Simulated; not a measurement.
# PCH3, a composed functional: a self-consistent calculation at fixed positions

Program: an electronic-structure code (development build), plane waves with its own PAW datasets. The system is an isolated atom, molecule or cluster in a periodic box.

## Input

Lengths are in Å, energies in eV and positions fractional. Keys for the starting density, mixing and convergence are left out.

```yaml
crystal:
  lattice:
    - [8.971546, 0.0, 0.0]
    - [0.0, 9.817743, 0.0]
    - [0.0, 0.0, 8.990961]
  atoms:
    - { symbol: P, position: [0.602621677, 0.50461846, 0.429201602], spin: 1.0 }
    - { symbol: C, position: [0.412112918, 0.529435582, 0.504546545], spin: 1.0 }
    - { symbol: H, position: [0.590098653, 0.3668811, 0.406454773], spin: 0.0 }
    - { symbol: H, position: [0.397378323, 0.459112454, 0.593545227], spin: 0.0 }
    - { symbol: H, position: [0.401426, 0.6331189, 0.544826997], spin: 0.0 }
kpoints:
  mp_grid: { grid: [1, 1, 1], shift: [0, 0, 0] }
magnetization:
  spin_polarized: true
scf:
  occupations: { method: fermi_dirac }
hamiltonian:
  pseudopotentials: { kind: paw }
  xc:
    exchange: pbe
    correlation: pbe
    exx: { coeff: 0.378, omega: 0.335 }
basis:
  ecutwfc: 420
```

## Result

- Free energy: -1052.6613 eV per cell, -210.5323 eV per atom (its zero depends on the PAW datasets)
- Energy extrapolated to zero smearing: -1052.6613 eV per cell
- Valence electrons: 12
- k-points at the start of the run: 1
- Spin: collinear
- Total spin moment of the cell: about 0.0 μB

Electrons near each atom are the smooth valence density's integral over a sphere (radii in Å: P 1.39, C 1.06, H 0.66). The spheres may overlap, only waves up to 11 Å⁻¹ are summed, and the values aren't ionic charges. The spin moments are the program's own, from other spheres that don't overlap.

| Atom | Electrons | Spin moment, μB |
|---|---|---|
| P 1 | 4.71 | -0.05 |
| C 2 | 4.12 | 0.11 |
| H 3 | 0.79 | 0.01 |
| H 4 | 0.89 | -0.01 |
| H 5 | 0.88 | 0.00 |

Long-wave Fourier components of the smooth valence density, as its integral over the cell times exp(-iG·r), in electrons:

| h k l | d, Å | Re | Im |
|---|---|---|---|
| 0 1 0 | 9.818 | -10.5 | 0.64 |
| 0 0 1 | 8.991 | -10.2 | -1.63 |
| 1 0 0 | 8.972 | -9.04 | 0.09 |
| 0 1 1 | 6.631 | 8.62 | 0.71 |
| 0 1 -1 | 6.631 | 9.35 | -2.05 |
| 1 1 0 | 6.623 | 8.74 | -0.46 |
| 1 -1 0 | 6.623 | 7.10 | 0.44 |
| 1 0 1 | 6.351 | 9.52 | 1.40 |
| 1 0 -1 | 6.351 | 6.01 | -0.85 |
| 1 1 1 | 5.332 | -8.74 | -0.85 |
| 1 1 -1 | 5.332 | -6.38 | 1.22 |
| 1 -1 1 | 5.332 | -7.88 | -1.64 |
| 1 -1 -1 | 5.332 | -4.24 | 0.07 |
| 0 2 0 | 4.909 | 7.03 | -1.06 |

This state isn't known to be the ground state.
